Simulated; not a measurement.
# KTe2Er, r2SCAN: a self-consistent calculation at fixed positions

Program: an electronic-structure code (development build), plane waves with its own PAW datasets. The cell is a crystal's, with a point defect. It was generated, and needn't be a real material.

## Input

Lengths are in Å, energies in eV and positions fractional. Keys for the starting density, mixing and convergence are left out.

```yaml
crystal:
  lattice:
    - [2.215173, 4.053451, -0.060727]
    - [-2.302588, 4.10392, -0.031431]
    - [-2.324534, 1.292011, 7.846735]
  atoms:
    - { symbol: K, position: [0.47515, 0.987369, 0.502055] }
    - { symbol: Te, position: [0.23237, 0.503135, 0.783526] }
    - { symbol: Te, position: [0.697888, 0.511755, 0.2187] }
    - { symbol: Er, position: [0.006749, 0.973951, 0.987457] }
kpoints:
  mp_grid: { grid: [5, 5, 3], shift: [0.0, 0.5, 0.5] }
magnetization:
  spin_polarized: false
scf:
  occupations: { method: cold, width: 0.0213 }
hamiltonian:
  pseudopotentials: { kind: paw }
  xc: r2scan
basis:
  ecutwfc: 500
```

## Result

- Free energy: -27634.3657 eV per cell, -6908.5914 eV per atom (its zero depends on the PAW datasets)
- Energy extrapolated to zero smearing: -27634.3657 eV per cell
- Valence electrons: 63
- k-points at the start of the run: 38
- Spin: not polarised

Electrons near each atom are the smooth valence density's integral over a sphere (radii in Å: K 1.40, Te 1.40, Er 1.40). The spheres may overlap, only waves up to 11 Å⁻¹ are summed, and the values aren't ionic charges.

| Atom | Electrons |
|---|---|
| K 1 | 7.85 |
| Te 2 | 14.24 |
| Te 3 | 14.18 |
| Er 4 | 19.84 |

Long-wave Fourier components of the smooth valence density, as the integral over the cell of the density times exp(-iG·r), in electrons:

| h k l | d, Å | Re | Im |
|---|---|---|---|
| 0 0 1 | 7.845 | 18.1 | 1.64 |
| 1 1 0 | 4.033 | 12.6 | 0.93 |
| 0 1 1 | 3.933 | 5.97 | 3.82 |
| 0 0 2 | 3.923 | 1.44 | 2.76 |
| 1 0 0 | 3.847 | 8.09 | -2.22 |
| 1 1 1 | 3.825 | 0.56 | 1.03 |
| 0 1 0 | 3.777 | -0.31 | 4.23 |
| 1 0 -1 | 3.740 | 0.39 | -6.00 |
| 1 1 -1 | 3.388 | 41.3 | 5.71 |
| 0 1 2 | 3.302 | 38.9 | 3.97 |
| 1 0 1 | 3.225 | 39.0 | 5.32 |
| 1 1 2 | 3.047 | 0.19 | 1.54 |
| 1 0 -2 | 3.044 | 3.85 | -5.17 |
| 0 1 -1 | 3.042 | 5.11 | 0.98 |

This state isn't known to be the ground state. Spin polarisation was switched off, and a magnetic state may lie much lower.
